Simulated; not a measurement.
# ThCl6Cs2, r2SCAN: a self-consistent calculation at fixed positions

Program: an electronic-structure code (development build), plane waves with its own PAW datasets. The cell is strained, with displaced atoms. It was generated, and needn't be a real material.

## Input

Lengths are in Å, energies in eV and positions fractional. Keys for the starting density, mixing and convergence are left out.

```yaml
crystal:
  lattice:
    - [7.62414, -0.011012, -0.011761]
    - [-3.821607, 6.625007, 0.014505]
    - [-0.009326, 0.007898, 6.03436]
  atoms:
    - { symbol: Th, position: [0.027133, 0.003656, 0.983048] }
    - { symbol: Cl, position: [0.134915, 0.786557, 0.288682] }
    - { symbol: Cl, position: [0.18337, 0.33919, 0.158977] }
    - { symbol: Cl, position: [0.639629, 0.835116, 0.22885] }
    - { symbol: Cl, position: [0.824459, 0.213132, 0.734987] }
    - { symbol: Cl, position: [0.355541, 0.124219, 0.729115] }
    - { symbol: Cl, position: [0.808724, 0.637562, 0.702844] }
    - { symbol: Cs, position: [0.317193, 0.644198, 0.765754] }
    - { symbol: Cs, position: [0.654014, 0.286998, 0.2402] }
kpoints:
  mp_grid: { grid: [3, 3, 3], shift: [0.0, 0.5, 0.5] }
magnetization:
  spin_polarized: false
scf:
  occupations: { method: fermi_dirac }
  lower_state_search: "off"
hamiltonian:
  pseudopotentials: { kind: paw }
  xc: r2scan
basis:
  ecutwfc: 500
```

## Result

- Free energy: -31138.2298 eV per cell, -3459.8033 eV per atom (its zero depends on the PAW datasets)
- Energy extrapolated to zero smearing: -31138.2298 eV per cell
- Valence electrons: 72
- k-points at the start of the run: 14
- Spin: not polarised

Electrons near each atom are the smooth valence density's integral over a sphere (radii in Å: Th 1.40, Cl 1.28, Cs 1.40). The spheres may overlap, only waves up to 11 Å⁻¹ are summed, and the values aren't ionic charges.

| Atom | Electrons |
|---|---|
| Th 1 | 8.40 |
| Cl 2 | 6.20 |
| Cl 3 | 6.33 |
| Cl 4 | 6.20 |
| Cl 5 | 6.20 |
| Cl 6 | 6.24 |
| Cl 7 | 6.19 |
| Cs 8 | 6.69 |
| Cs 9 | 6.68 |

Long-wave Fourier components of the smooth valence density, as its integral over the cell times exp(-iG·r), in electrons:

| h k l | d, Å | Re | Im |
|---|---|---|---|
| 0 1 0 | 6.620 | 6.18 | -0.92 |
| 1 -1 0 | 6.615 | 1.81 | -2.00 |
| 1 0 0 | 6.599 | 5.92 | -1.00 |
| 0 0 1 | 6.034 | 8.93 | 1.82 |
| 1 -1 -1 | 4.467 | 6.00 | 5.41 |
| 0 1 1 | 4.465 | 6.60 | -4.58 |
| 1 0 -1 | 4.456 | 5.42 | -4.51 |
| 0 1 -1 | 4.454 | 3.63 | -2.06 |
| 1 0 1 | 4.450 | 5.67 | -3.04 |
| 1 -1 1 | 4.449 | 10.2 | 4.47 |
| 1 -2 0 | 3.824 | 4.59 | -5.47 |
| 1 1 0 | 3.815 | 4.21 | 0.37 |
| 2 -1 0 | 3.812 | 5.82 | -3.79 |
| 0 2 0 | 3.310 | -11.1 | -2.98 |

This state isn't known to be the ground state.
